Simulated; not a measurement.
# Ir3PrMg2, r2SCAN: a self-consistent calculation at fixed positions

Program: an electronic-structure code (development build), plane waves with its own PAW datasets. The cell is a known structure type with other elements put in, at an estimated volume. It was generated, and needn't be a real material.

## Input

Lengths are in Å, energies in eV and positions fractional. Keys for the starting density, mixing and convergence are left out.

```yaml
crystal:
  lattice:
    - [2.9374, 5.087723, 0.0]
    - [-2.9374, 5.087723, 0.0]
    - [0.0, 0.0, 3.308247]
  atoms:
    - { symbol: Ir, position: [0.5, 0.5, 0.5] }
    - { symbol: Ir, position: [0.5, 0.0, 0.5] }
    - { symbol: Ir, position: [0.0, 0.5, 0.5] }
    - { symbol: Pr, position: [0.0, 0.0, 0.0] }
    - { symbol: Mg, position: [0.3333, 0.3334, 0.0] }
    - { symbol: Mg, position: [0.6666, 0.6667, 0.0] }
kpoints:
  mp_grid: { grid: [4, 4, 5], shift: [0.0, 0.0, 0.5] }
magnetization:
  spin_polarized: false
scf:
  occupations: { method: fermi_dirac, width: 0.0522 }
  lower_state_search: standard
hamiltonian:
  pseudopotentials: { kind: paw }
  xc: r2scan
basis:
  ecutwfc: 500
```

## Result

- Free energy: -46645.5109 eV per cell, -7774.2518 eV per atom (its zero depends on the PAW datasets)
- Energy extrapolated to zero smearing: -46645.4496 eV per cell
- Valence electrons: 84
- k-points at the start of the run: 21
- Spin: not polarised

Electrons near each atom are the smooth valence density's integral over a sphere (radii in Å: Ir 1.40, Pr 1.40, Mg 1.40). The spheres may overlap, only waves up to 11 Å⁻¹ are summed, and the values aren't ionic charges.

| Atom | Electrons |
|---|---|
| Ir 1 | 16.17 |
| Ir 2 | 16.16 |
| Ir 3 | 16.16 |
| Pr 4 | 10.33 |
| Mg 5 | 10.47 |
| Mg 6 | 10.47 |

Long-wave Fourier components of the smooth valence density, as its integral over the cell times exp(-iG·r), in electrons:

| h k l | d, Å | Re | Im |
|---|---|---|---|
| 0 1 0 | 5.088 | -13.4 | 0.00 |
| 1 0 0 | 5.088 | -13.4 | 0.00 |
| 1 1 0 | 5.088 | -13.4 | 0.00 |
| 0 0 1 | 3.308 | -11.6 | 0.00 |
| 1 -1 0 | 2.937 | 9.64 | 0.01 |
| 1 2 0 | 2.937 | 9.64 | 0.00 |
| 2 1 0 | 2.937 | 9.64 | 0.00 |
| 0 1 1 | 2.773 | 7.23 | 0.00 |
| 0 1 -1 | 2.773 | 7.23 | 0.00 |
| 1 0 1 | 2.773 | 7.23 | 0.00 |
| 1 0 -1 | 2.773 | 7.23 | 0.00 |
| 1 1 1 | 2.773 | 7.23 | 0.00 |
| 1 1 -1 | 2.773 | 7.23 | 0.00 |
| 0 2 0 | 2.544 | 22.4 | 0.00 |

This state isn't known to be the ground state.
